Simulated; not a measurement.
# CaGeN2, PBE0: a self-consistent calculation at fixed positions

Program: an electronic-structure code (development build), plane waves with its own PAW datasets. The cell is a known structure type with other elements put in, at an estimated volume. It was generated, and needn't be a real material.

## Input

Lengths are in Å, energies in eV and positions fractional. Keys for the starting density, mixing and convergence are left out.

```yaml
crystal:
  lattice:
    - [1.532888, -3.810287, 0.0]
    - [0.0, 2.213485, -3.459555]
    - [3.969168, 3.810287, 0.0]
  atoms:
    - { symbol: Ca, position: [0.0, 0.0, 0.0] }
    - { symbol: Ge, position: [0.5, 0.5, 0.5] }
    - { symbol: "N", position: [0.37, 0.63, 0.11] }
    - { symbol: "N", position: [0.63, 0.37, 0.89] }
kpoints:
  mp_grid: { grid: [3, 3, 2], shift: [0, 0, 0] }
magnetization:
  spin_polarized: false
scf:
  occupations: { method: cold, width: 0.236 }
hamiltonian:
  pseudopotentials: { kind: paw }
  xc: pbe0
basis:
  ecutwfc: 420
```

## Result

The hybrid ran on the mesh above. Its free energy and density were then corrected to a 5×5×4 mesh, by adding the change that a PBE run showed between the two meshes.

- Free energy: -6878.9990 eV per cell, -1719.7498 eV per atom (its zero depends on the PAW datasets)
- Valence electrons: 34
- k-points at the start of the run: 8
- Spin: not polarised

Electrons near each atom are the smooth valence density's integral over a sphere (radii in Å: Ca 1.40, Ge 1.40, N 1.02). The spheres may overlap, only waves up to 11 Å⁻¹ are summed, and the values aren't ionic charges.

| Atom | Electrons |
|---|---|
| Ca 1 | 8.55 |
| Ge 2 | 13.02 |
| N 3 | 4.63 |
| N 4 | 4.63 |

Long-wave Fourier components of the smooth valence density, as the integral over the cell of the density times exp(-iG·r), in electrons:

| h k l | d, Å | Re | Im |
|---|---|---|---|
| 0 0 1 | 4.965 | 2.94 | 0.00 |
| 1 0 0 | 3.460 | -9.29 | 0.00 |
| 1 -1 -1 | 3.460 | -9.29 | 0.00 |
| 0 1 0 | 3.460 | -9.29 | 0.00 |
| 1 0 -1 | 3.210 | 15.5 | 0.00 |
| 1 -1 0 | 3.210 | 15.5 | 0.00 |
| 0 1 1 | 3.210 | 15.5 | 0.00 |
| 1 0 1 | 2.572 | 7.88 | 0.00 |
| 0 1 -1 | 2.572 | 7.88 | 0.00 |
| 1 -1 -2 | 2.572 | 7.88 | 0.00 |
| 0 0 2 | 2.482 | 14.1 | 0.00 |
| 1 0 -2 | 2.284 | -0.68 | 0.00 |
| 0 1 2 | 2.284 | -0.68 | 0.00 |
| 1 -1 1 | 2.284 | -0.68 | 0.00 |

This state isn't known to be the ground state.
